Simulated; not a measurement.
# Se2Cl4, PBE: a self-consistent calculation at fixed positions

Program: an electronic-structure code (development build), plane waves with its own PAW datasets. The cell is disordered. It was generated, and needn't be a real material.

## Input

Lengths are in Å, energies in eV and positions fractional. Keys for the starting density, mixing and convergence are left out.

```yaml
crystal:
  lattice:
    - [5.342662, -0.052568, 1.235622]
    - [-0.170182, 5.18884, -0.231729]
    - [0.604002, 1.289865, 6.299394]
  atoms:
    - { symbol: Se, position: [0.722559, 0.961484, 0.332496] }
    - { symbol: Se, position: [0.186066, 0.168564, 0.918617] }
    - { symbol: Cl, position: [0.294264, 0.27899, 0.429008] }
    - { symbol: Cl, position: [0.244897, 0.716228, 0.676301] }
    - { symbol: Cl, position: [0.745191, 0.37288, 0.631785] }
    - { symbol: Cl, position: [0.106824, 0.616183, 0.16181] }
kpoints:
  mp_grid: { grid: [4, 4, 3], shift: [0.5, 0.5, 0.0] }
magnetization:
  spin_polarized: false
scf:
  occupations: { method: fermi_dirac }
  lower_state_search: "off"
hamiltonian:
  pseudopotentials: { kind: paw }
  xc: pbe
basis:
  ecutwfc: 420
```

## Result

- Free energy: -15252.5754 eV per cell, -2542.0959 eV per atom (its zero depends on the PAW datasets)
- Energy extrapolated to zero smearing: -15252.4645 eV per cell
- Valence electrons: 60
- k-points at the start of the run: 24
- Spin: not polarised

Electrons near each atom are the smooth valence density's integral over a sphere (radii in Å: Se 1.40, Cl 1.28). The spheres may overlap, only waves up to 11 Å⁻¹ are summed, and the values aren't ionic charges.

| Atom | Electrons |
|---|---|
| Se 1 | 14.35 |
| Se 2 | 14.33 |
| Cl 3 | 5.97 |
| Cl 4 | 5.98 |
| Cl 5 | 5.98 |
| Cl 6 | 5.98 |

Long-wave Fourier components of the smooth valence density, as the integral over the cell of the density times exp(-iG·r), in electrons:

| h k l | d, Å | Re | Im |
|---|---|---|---|
| 0 0 1 | 6.045 | -3.50 | -3.27 |
| 1 0 0 | 5.187 | 5.79 | -7.71 |
| 0 1 0 | 5.107 | 9.77 | -8.87 |
| 1 0 1 | 4.764 | 22.2 | -13.8 |
| 0 1 1 | 4.296 | 8.11 | -12.6 |
| 1 -1 0 | 3.847 | 5.37 | 7.69 |
| 0 1 -1 | 3.599 | -5.84 | 2.20 |
| 1 1 1 | 3.562 | 14.5 | -2.68 |
| 1 1 0 | 3.462 | -8.95 | 5.42 |
| 1 0 -1 | 3.430 | -4.26 | -15.4 |
| 1 -1 1 | 3.410 | 19.2 | -3.93 |
| 1 -1 -1 | 3.102 | -3.86 | -5.87 |
| 1 0 2 | 3.076 | 2.00 | -11.2 |
| 0 0 2 | 3.022 | -1.64 | 11.7 |

This state isn't known to be the ground state.
